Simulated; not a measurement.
# SrFe2P2, LDA: a self-consistent calculation at fixed positions

Program: an electronic-structure code (development build), plane waves with its own PAW datasets. The cell is a known structure type with other elements put in, then strained and with its atoms displaced. It was generated, and needn't be a real material.

## Input

Lengths are in Å, energies in eV and positions fractional. Keys for the starting density, mixing and convergence are left out.

```yaml
crystal:
  lattice:
    - [-2.533978, 2.563044, -0.049342]
    - [0.029081, 2.48248, 5.733355]
    - [2.665863, 2.696382, -0.082786]
  atoms:
    - { symbol: Sr, position: [0.987862, 0.988312, 0.981249] }
    - { symbol: Fe, position: [0.820683, 0.49662, 0.26518] }
    - { symbol: Fe, position: [0.237754, 0.525736, 0.756401] }
    - { symbol: P, position: [0.667525, 0.703766, 0.648514] }
    - { symbol: P, position: [0.284626, 0.260211, 0.443372] }
kpoints:
  mp_grid: { grid: [5, 3, 5], shift: [0.0, 0.0, 0.5] }
magnetization:
  spin_polarized: false
scf:
  occupations: { method: fermi_dirac }
  lower_state_search: "off"
hamiltonian:
  pseudopotentials: { kind: paw }
  xc: lda
basis:
  ecutwfc: 420
```

## Result

- Free energy: -13738.8192 eV per cell, -2747.7638 eV per atom (its zero depends on the PAW datasets)
- Energy extrapolated to zero smearing: -13738.7489 eV per cell
- Valence electrons: 52
- k-points at the start of the run: 38
- Spin: not polarised

Electrons near each atom are the smooth valence density's integral over a sphere (radii in Å: Sr 1.40, Fe 1.40, P 1.39). The spheres may overlap, only waves up to 11 Å⁻¹ are summed, and the values aren't ionic charges.

| Atom | Electrons |
|---|---|
| Sr 1 | 8.22 |
| Fe 2 | 16.60 |
| Fe 3 | 16.52 |
| P 4 | 5.42 |
| P 5 | 5.31 |

Long-wave Fourier components of the smooth valence density, as its integral over the cell times exp(-iG·r), in electrons:

| h k l | d, Å | Re | Im |
|---|---|---|---|
| 0 1 0 | 5.794 | -22.4 | 2.46 |
| 0 0 1 | 3.649 | 1.04 | 1.91 |
| 0 1 1 | 3.555 | 1.74 | 1.70 |
| 1 0 0 | 3.467 | 10.2 | -1.00 |
| 1 1 0 | 3.415 | -2.53 | 0.82 |
| 0 2 0 | 2.897 | 23.1 | -3.18 |
| 0 1 -1 | 2.766 | 8.81 | 0.63 |
| 1 -1 0 | 2.671 | -0.84 | 0.98 |
| 0 2 1 | 2.647 | 9.50 | 0.18 |
| 1 1 1 | 2.625 | -13.3 | 7.54 |
| 1 2 0 | 2.600 | 6.74 | 0.94 |
| 1 0 -1 | 2.597 | -14.5 | 3.17 |
| 1 0 1 | 2.437 | 21.3 | -4.09 |
| 1 1 -1 | 2.380 | 23.0 | -3.10 |

This state isn't known to be the ground state.
